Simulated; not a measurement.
# W3Cl6Sc, PBEsol: a self-consistent calculation at fixed positions

Program: an electronic-structure code (development build), plane waves with its own PAW datasets. The cell is a crystal's, with a point defect. It was generated, and needn't be a real material.

## Input

Lengths are in Å, energies in eV and positions fractional. Keys for the starting density, mixing and convergence are left out.

```yaml
crystal:
  lattice:
    - [-0.013601, 4.821086, 4.766571]
    - [4.820581, 0.001863, 4.751107]
    - [4.857609, 4.84265, -0.035165]
  atoms:
    - { symbol: W, position: [0.24861, 0.259097, 0.245662] }
    - { symbol: Cl, position: [0.771441, 0.744885, 0.768888] }
    - { symbol: W, position: [0.504821, 0.502051, 0.501219] }
    - { symbol: Cl, position: [0.247762, 0.78196, 0.754617] }
    - { symbol: Cl, position: [0.75713, 0.276092, 0.740088] }
    - { symbol: W, position: [0.730162, 0.22381, 0.271972] }
    - { symbol: Cl, position: [0.220913, 0.746802, 0.254084] }
    - { symbol: Cl, position: [0.745481, 0.790927, 0.239584] }
    - { symbol: Cl, position: [0.216052, 0.227108, 0.770359] }
    - { symbol: Sc, position: [0.015721, 0.988264, 0.99146] }
kpoints:
  mp_grid: { grid: [3, 3, 3], shift: [0.5, 0.0, 0.0] }
magnetization:
  spin_polarized: false
scf:
  occupations: { method: fermi_dirac, width: 0.04 }
  lower_state_search: "off"
hamiltonian:
  pseudopotentials: { kind: paw }
  xc: pbesol
basis:
  ecutwfc: 420
```

## Result

- Free energy: -39237.5662 eV per cell, -3923.7566 eV per atom (its zero depends on the PAW datasets)
- Energy extrapolated to zero smearing: -39237.5293 eV per cell
- Valence electrons: 95
- k-points at the start of the run: 14
- Spin: not polarised

Electrons near each atom are the smooth valence density's integral over a sphere (radii in Å: W 1.40, Cl 1.28, Sc 1.40). The spheres may overlap, only waves up to 11 Å⁻¹ are summed, and the values aren't ionic charges.

| Atom | Electrons |
|---|---|
| W 1 | 11.73 |
| Cl 2 | 6.08 |
| W 3 | 12.29 |
| Cl 4 | 6.32 |
| Cl 5 | 6.25 |
| W 6 | 12.18 |
| Cl 7 | 6.25 |
| Cl 8 | 6.27 |
| Cl 9 | 6.33 |
| Sc 10 | 10.69 |

Long-wave Fourier components of the smooth valence density, as its integral over the cell times exp(-iG·r), in electrons:

| h k l | d, Å | Re | Im |
|---|---|---|---|
| 0 0 1 | 5.599 | -2.02 | -10.4 |
| 1 0 0 | 5.566 | -0.43 | -0.12 |
| 1 1 1 | 5.544 | 3.71 | 0.70 |
| 0 1 0 | 5.542 | 1.10 | -10.2 |
| 0 1 1 | 4.846 | 8.32 | 1.35 |
| 1 0 1 | 4.831 | 19.1 | 0.03 |
| 1 1 0 | 4.776 | 18.6 | 1.71 |
| 1 1 2 | 3.429 | 15.2 | -0.53 |
| 1 0 -1 | 3.420 | 15.6 | -4.87 |
| 1 -1 0 | 3.413 | 15.1 | -2.12 |
| 0 1 -1 | 3.403 | 24.1 | 2.74 |
| 2 1 1 | 3.390 | 23.5 | -3.24 |
| 1 2 1 | 3.384 | 16.1 | -2.25 |
| 0 1 2 | 2.931 | -1.54 | 8.70 |

This state isn't known to be the ground state.
